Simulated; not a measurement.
# Rh2TbSi2Cl8Os2, PBE: a self-consistent calculation at fixed positions

Program: an electronic-structure code (development build), plane waves with its own PAW datasets. The cell is a stack of two films. It was generated, and needn't be a real material.

## Input

Lengths are in Å, energies in eV and positions fractional. Keys for the starting density, mixing and convergence are left out.

```yaml
crystal:
  lattice:
    - [3.706292, -0.038808, 0.015615]
    - [-1.041543, 5.495407, 0.020309]
    - [0.064669, 0.069216, 15.233095]
  atoms:
    - { symbol: Rh, position: [0.163754, 0.992889, 0.05669] }
    - { symbol: Rh, position: [0.709274, 0.11296, 0.17448] }
    - { symbol: Tb, position: [0.431258, 0.568774, 0.11189] }
    - { symbol: Si, position: [0.103603, 0.912671, 0.217421] }
    - { symbol: Si, position: [0.781901, 0.190483, 0.04926] }
    - { symbol: Cl, position: [0.970054, 0.251364, 0.362954] }
    - { symbol: Cl, position: [0.889704, 0.189951, 0.722792] }
    - { symbol: Cl, position: [0.874687, 0.863846, 0.51737] }
    - { symbol: Cl, position: [0.893053, 0.839453, 0.865076] }
    - { symbol: Os, position: [0.468262, 0.125581, 0.442147] }
    - { symbol: Os, position: [0.435579, 0.082924, 0.778924] }
    - { symbol: Cl, position: [0.442356, 0.375172, 0.549816] }
    - { symbol: Cl, position: [0.414824, 0.27337, 0.892508] }
    - { symbol: Cl, position: [0.4497, 0.821988, 0.357667] }
    - { symbol: Cl, position: [0.395706, 0.738447, 0.693888] }
kpoints:
  mp_grid: { grid: [5, 4, 2], shift: [0.0, 0.0, 0.5] }
magnetization:
  spin_polarized: false
scf:
  occupations: { method: fermi_dirac }
  lower_state_search: "off"
hamiltonian:
  pseudopotentials: { kind: paw }
  xc: pbe
basis:
  ecutwfc: 420
```

## Result

- Free energy: -55417.3667 eV per cell, -3694.4911 eV per atom (its zero depends on the PAW datasets)
- Energy extrapolated to zero smearing: -55416.8139 eV per cell
- Valence electrons: 149
- k-points at the start of the run: 20
- Spin: not polarised

Electrons near each atom are the smooth valence density's integral over a sphere (radii in Å: Rh 1.40, Tb 1.40, Si 1.40, Cl 1.28, Os 1.40). The spheres may overlap, only waves up to 11 Å⁻¹ are summed, and the values aren't ionic charges.

| Atom | Electrons |
|---|---|
| Rh 1 | 16.79 |
| Rh 2 | 16.98 |
| Tb 3 | 16.90 |
| Si 4 | 3.78 |
| Si 5 | 5.25 |
| Cl 6 | 6.41 |
| Cl 7 | 7.01 |
| Cl 8 | 6.16 |
| Cl 9 | 6.20 |
| Os 10 | 15.18 |
| Os 11 | 15.79 |
| Cl 12 | 6.34 |
| Cl 13 | 6.53 |
| Cl 14 | 6.44 |
| Cl 15 | 6.26 |

Long-wave Fourier components of the smooth valence density, as its integral over the cell times exp(-iG·r), in electrons:

| h k l | d, Å | Re | Im |
|---|---|---|---|
| 0 0 1 | 15.232 | 14.3 | -12.8 |
| 0 0 2 | 7.616 | 1.40 | -15.2 |
| 0 1 0 | 5.484 | 41.3 | -19.8 |
| 0 1 1 | 5.175 | 2.24 | 4.71 |
| 0 1 -1 | 5.145 | 2.62 | 4.15 |
| 0 0 3 | 5.077 | -26.2 | -44.6 |
| 0 1 2 | 4.470 | 3.41 | 11.3 |
| 0 1 -2 | 4.431 | -12.2 | -6.42 |
| 0 0 4 | 3.808 | -11.4 | -3.08 |
| 0 1 3 | 3.743 | -12.0 | -6.61 |
| 0 1 -3 | 3.709 | -0.68 | 25.4 |
| 1 0 0 | 3.634 | -28.5 | -8.06 |
| 1 0 1 | 3.543 | 9.45 | -6.39 |
| 1 0 -1 | 3.527 | -0.54 | -7.05 |

This state isn't known to be the ground state.
